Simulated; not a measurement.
# Si2Dy, a composed functional: a self-consistent calculation at fixed positions

Program: an electronic-structure code (development build), plane waves with its own PAW datasets. The cell matches entry 4343677 of the Crystallography Open Database, at 1.043 times its volume per atom.

## Input

Lengths are in Å, energies in eV and positions fractional. Keys for the starting density, mixing and convergence are left out.

```yaml
crystal:
  lattice:
    - [3.88377541, 0.0, 0.0]
    - [-1.94188771, 3.36345091, 0.0]
    - [0.0, 0.0, 4.17784718]
  atoms:
    - { symbol: Si, position: [0.3333, 0.6667, 0.5] }
    - { symbol: Si, position: [0.6666, 0.3333, 0.5] }
    - { symbol: Dy, position: [0.0, 0.0, 0.0] }
kpoints:
  mp_grid: { grid: [5, 5, 4], shift: [0.0, 0.0, 0.0] }
magnetization:
  spin_polarized: false
scf:
  occupations: { method: tetrahedron }
hamiltonian:
  pseudopotentials: { kind: paw }
  xc: { exchange: r2scan, correlation: pbe }
basis:
  ecutwfc: 500
```

## Result

- Free energy: -11891.8673 eV per cell, -3963.9558 eV per atom (its zero depends on the PAW datasets)
- Valence electrons: 28
- k-points at the start of the run: 51 (the crystal's symmetry wasn't imposed)
- Spin: not polarised

Electrons near each atom are the smooth valence density's integral over a sphere (radii in Å: Si 1.40, Dy 1.40). The spheres may overlap, only waves up to 11 Å⁻¹ are summed, and the values aren't ionic charges.

| Atom | Electrons |
|---|---|
| Si 1 | 3.88 |
| Si 2 | 3.88 |
| Dy 3 | 17.90 |

Long-wave Fourier components of the smooth valence density, as the integral over the cell of the density times exp(-iG·r), in electrons:

| h k l | d, Å | Re | Im |
|---|---|---|---|
| 0 0 1 | 4.178 | 11.1 | 0.00 |
| 0 1 0 | 3.364 | 12.1 | 0.00 |
| 1 -1 0 | 3.363 | 12.1 | 0.00 |
| 1 0 0 | 3.363 | 12.1 | 0.00 |
| 0 1 1 | 2.620 | 12.0 | 0.00 |
| 0 1 -1 | 2.620 | 12.0 | 0.00 |
| 1 -1 1 | 2.620 | 12.0 | 0.00 |
| 1 -1 -1 | 2.620 | 12.0 | 0.00 |
| 1 0 1 | 2.620 | 12.0 | 0.00 |
| 1 0 -1 | 2.620 | 12.0 | 0.00 |
| 0 0 2 | 2.089 | 9.18 | 0.00 |
| 1 -2 0 | 1.942 | 8.21 | 0.00 |
| 1 1 0 | 1.942 | 8.21 | 0.00 |
| 2 -1 0 | 1.942 | 8.22 | 0.00 |

This state isn't known to be the ground state. Spin polarisation was switched off, and a magnetic state may lie much lower.
